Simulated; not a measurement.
# Mn2S4Cd4, PBE with spin-orbit coupling: a self-consistent calculation at fixed positions

Program: an electronic-structure code (development build), plane waves with its own PAW datasets. The cell is a known structure type with other elements put in, at an estimated volume. It was generated, and needn't be a real material.

## Input

Lengths are in Å, energies in eV and positions fractional. Keys for the starting density, mixing and convergence are left out.

```yaml
crystal:
  lattice:
    - [0.0, 0.0, 5.785856]
    - [6.845784, 0.0, 0.0]
    - [3.422892, 6.21569, -2.892928]
  atoms:
    - { symbol: Mn, position: [0.25, 0.0, 0.0] }
    - { symbol: Mn, position: [0.75, 0.0, 0.0] }
    - { symbol: S, position: [0.9047, 0.2732, 0.8094] }
    - { symbol: S, position: [0.0953, 0.7268, 0.1906] }
    - { symbol: S, position: [0.5953, 0.0826, 0.1906] }
    - { symbol: S, position: [0.4047, 0.9174, 0.8094] }
    - { symbol: Cd, position: [0.1504, 0.1924, 0.3008] }
    - { symbol: Cd, position: [0.8496, 0.8076, 0.6992] }
    - { symbol: Cd, position: [0.3496, 0.4932, 0.6992] }
    - { symbol: Cd, position: [0.6504, 0.5068, 0.3008] }
kpoints:
  mp_grid: { grid: [4, 3, 3], shift: [0.0, 0.0, 0.5] }
magnetization:
  noncollinear: true
  spin_orbit: true
scf:
  occupations: { method: gaussian, width: 0.0587 }
hamiltonian:
  pseudopotentials: { kind: paw_fr }
  xc: pbe
basis:
  ecutwfc: 420
```

## Result

- Free energy: -44435.4848 eV per cell, -4443.5485 eV per atom (its zero depends on the PAW datasets)
- Energy extrapolated to zero smearing: -44435.4776 eV per cell
- Valence electrons: 134
- k-points at the start of the run: 14
- Spin: spinor wavefunctions, with every site's spin moment under 0.01 μB

Electrons near each atom are the smooth valence density's integral over a sphere (radii in Å: Mn 1.40, S 1.32, Cd 1.40). The spheres may overlap, only waves up to 11 Å⁻¹ are summed, and the values aren't ionic charges.

| Atom | Electrons |
|---|---|
| Mn 1 | 14.93 |
| Mn 2 | 14.93 |
| S 3 | 5.34 |
| S 4 | 5.34 |
| S 5 | 5.34 |
| S 6 | 5.34 |
| Cd 7 | 18.51 |
| Cd 8 | 18.51 |
| Cd 9 | 18.51 |
| Cd 10 | 18.51 |

Long-wave Fourier components of the smooth valence density, as its integral over the cell times exp(-iG·r), in electrons:

| h k l | d, Å | Re | Im |
|---|---|---|---|
| 0 0 1 | 6.216 | 11.8 | 0.00 |
| 0 1 0 | 5.997 | 11.0 | 0.00 |
| 0 1 1 | 5.997 | 11.0 | 0.00 |
| 1 1 1 | 3.602 | -36.1 | 0.00 |
| 1 1 -1 | 3.602 | 36.1 | 0.00 |
| 1 -1 0 | 3.602 | 36.1 | 0.00 |
| 1 -1 -2 | 3.602 | -36.1 | 0.00 |
| 0 1 2 | 3.545 | 52.5 | 0.00 |
| 0 1 -1 | 3.545 | 52.5 | 0.00 |
| 0 2 1 | 3.423 | -8.27 | 0.00 |
| 0 0 2 | 3.108 | -31.0 | 0.00 |
| 0 2 0 | 2.998 | 24.9 | 0.00 |
| 0 2 2 | 2.998 | 24.9 | 0.00 |
| 2 0 -1 | 2.893 | 41.8 | 0.00 |

A later search on this cell and these settings reached a state 81 meV per atom lower, so the state above isn't the ground state.
